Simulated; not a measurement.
# Na2Tl, a composed functional: a self-consistent calculation at fixed positions

Program: an electronic-structure code (development build), plane waves with its own PAW datasets. The cell is a known structure type with other elements put in, then strained and with its atoms displaced. It was generated, and needn't be a real material.

## Input

Lengths are in Å, energies in eV and positions fractional. Keys for the starting density, mixing and convergence are left out.

```yaml
crystal:
  lattice:
    - [0.026876, 3.122709, 3.097481]
    - [3.163186, -0.010557, 3.134913]
    - [3.150755, 3.14771, 0.001874]
  atoms:
    - { symbol: Na, position: [0.239308, 0.240258, 0.265543] }
    - { symbol: Na, position: [0.758106, 0.746678, 0.739629] }
    - { symbol: Tl, position: [0.014913, 0.000831, 0.993755] }
kpoints:
  mp_grid: { grid: [3, 3, 3], shift: [0, 0, 0] }
magnetization:
  spin_polarized: false
scf:
  occupations: { method: fermi_dirac, width: 0.079 }
hamiltonian:
  pseudopotentials: { kind: paw }
  xc:
    exchange: pbe
    correlation: pbe
    exx: { coeff: 0.431, omega: 0.186 }
basis:
  ecutwfc: 420
```

## Result

The hybrid ran on the mesh above. Its free energy and density were then corrected to a 5×5×5 mesh, by adding the change that a PBE run showed between the two meshes.

- Free energy: -14421.3349 eV per cell, -4807.1116 eV per atom (its zero depends on the PAW datasets)
- Valence electrons: 31
- k-points at the start of the run: 14
- Spin: not polarised

Electrons near each atom are the smooth valence density's integral over a sphere (radii in Å: Na 1.40, Tl 1.40). The spheres may overlap, only waves up to 11 Å⁻¹ are summed, and the values aren't ionic charges.

| Atom | Electrons |
|---|---|
| Na 1 | 8.65 |
| Na 2 | 8.64 |
| Tl 3 | 11.52 |

Long-wave Fourier components of the smooth valence density, as its integral over the cell times exp(-iG·r), in electrons:

| h k l | d, Å | Re | Im |
|---|---|---|---|
| 0 1 0 | 3.641 | 8.55 | -0.04 |
| 1 1 1 | 3.624 | 8.22 | -0.50 |
| 0 0 1 | 3.622 | 7.05 | 0.35 |
| 1 0 0 | 3.583 | 8.95 | -0.77 |
| 0 1 1 | 3.143 | -6.24 | -0.09 |
| 1 0 1 | 3.140 | -6.27 | -0.28 |
| 1 1 0 | 3.115 | -6.25 | -1.37 |
| 1 1 2 | 2.227 | 16.0 | 0.10 |
| 1 2 1 | 2.227 | 16.0 | 0.54 |
| 0 1 -1 | 2.224 | 16.0 | 0.45 |
| 1 -1 0 | 2.216 | 16.0 | -0.78 |
| 2 1 1 | 2.199 | 15.8 | -0.23 |
| 1 0 -1 | 2.199 | 15.7 | -0.33 |
| 1 2 2 | 1.901 | 2.74 | -0.12 |

This state isn't known to be the ground state.
